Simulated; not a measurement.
# BaAg2In2, a composed functional: a self-consistent calculation at fixed positions

Program: an electronic-structure code (development build), plane waves with its own PAW datasets. The cell is a known structure type with other elements put in, then strained and with its atoms displaced. It was generated, and needn't be a real material.

## Input

Lengths are in Å, energies in eV and positions fractional. Keys for the starting density, mixing and convergence are left out.

```yaml
crystal:
  lattice:
    - [0.089521, 4.971956, -0.082768]
    - [4.951212, 0.089521, -0.099176]
    - [2.637378, 2.628391, -5.904483]
  atoms:
    - { symbol: Ba, position: [0.017181, 0.971334, 0.007121] }
    - { symbol: Ag, position: [0.748661, 0.249334, 0.500859] }
    - { symbol: Ag, position: [0.247171, 0.745248, 0.505183] }
    - { symbol: In, position: [0.39015, 0.40777, 0.231949] }
    - { symbol: In, position: [0.636453, 0.612076, 0.748413] }
kpoints:
  mp_grid: { grid: [4, 4, 3], shift: [0.5, 0.5, 0.0] }
magnetization:
  spin_polarized: false
scf:
  occupations: { method: fermi_dirac }
  lower_state_search: "off"
hamiltonian:
  pseudopotentials: { kind: paw }
  xc: { exchange: r2scan, correlation: pbesol }
basis:
  ecutwfc: 500
```

## Result

- Free energy: -32442.4421 eV per cell, -6488.4884 eV per atom (its zero depends on the PAW datasets)
- Energy extrapolated to zero smearing: -32442.3747 eV per cell
- Valence electrons: 74
- k-points at the start of the run: 24
- Spin: not polarised

Electrons near each atom are the smooth valence density's integral over a sphere (radii in Å: Ba 1.40, Ag 1.40, In 1.40). The spheres may overlap, only waves up to 11 Å⁻¹ are summed, and the values aren't ionic charges.

| Atom | Electrons |
|---|---|
| Ba 1 | 7.34 |
| Ag 2 | 18.02 |
| Ag 3 | 18.03 |
| In 4 | 11.47 |
| In 5 | 11.49 |

Long-wave Fourier components of the smooth valence density, as its integral over the cell times exp(-iG·r), in electrons:

| h k l | d, Å | Re | Im |
|---|---|---|---|
| 0 0 1 | 5.808 | -25.6 | 0.39 |
| 1 0 1 | 4.622 | -8.65 | -0.59 |
| 0 1 1 | 4.616 | -7.01 | 0.82 |
| 1 0 0 | 4.515 | -8.27 | 0.56 |
| 0 1 0 | 4.487 | -10.6 | 2.03 |
| 1 1 1 | 3.568 | -6.66 | -1.65 |
| 1 -1 0 | 3.445 | -6.92 | -1.44 |
| 1 1 2 | 3.113 | 28.8 | -0.24 |
| 0 1 2 | 3.108 | 15.4 | 1.01 |
| 1 0 2 | 3.103 | 12.8 | -0.30 |
| 1 0 -1 | 3.007 | 12.8 | -1.68 |
| 0 1 -1 | 2.992 | 12.2 | -0.26 |
| 1 1 0 | 2.973 | 30.8 | 0.66 |
| 1 -1 -1 | 2.969 | 27.1 | -0.31 |

This state isn't known to be the ground state.
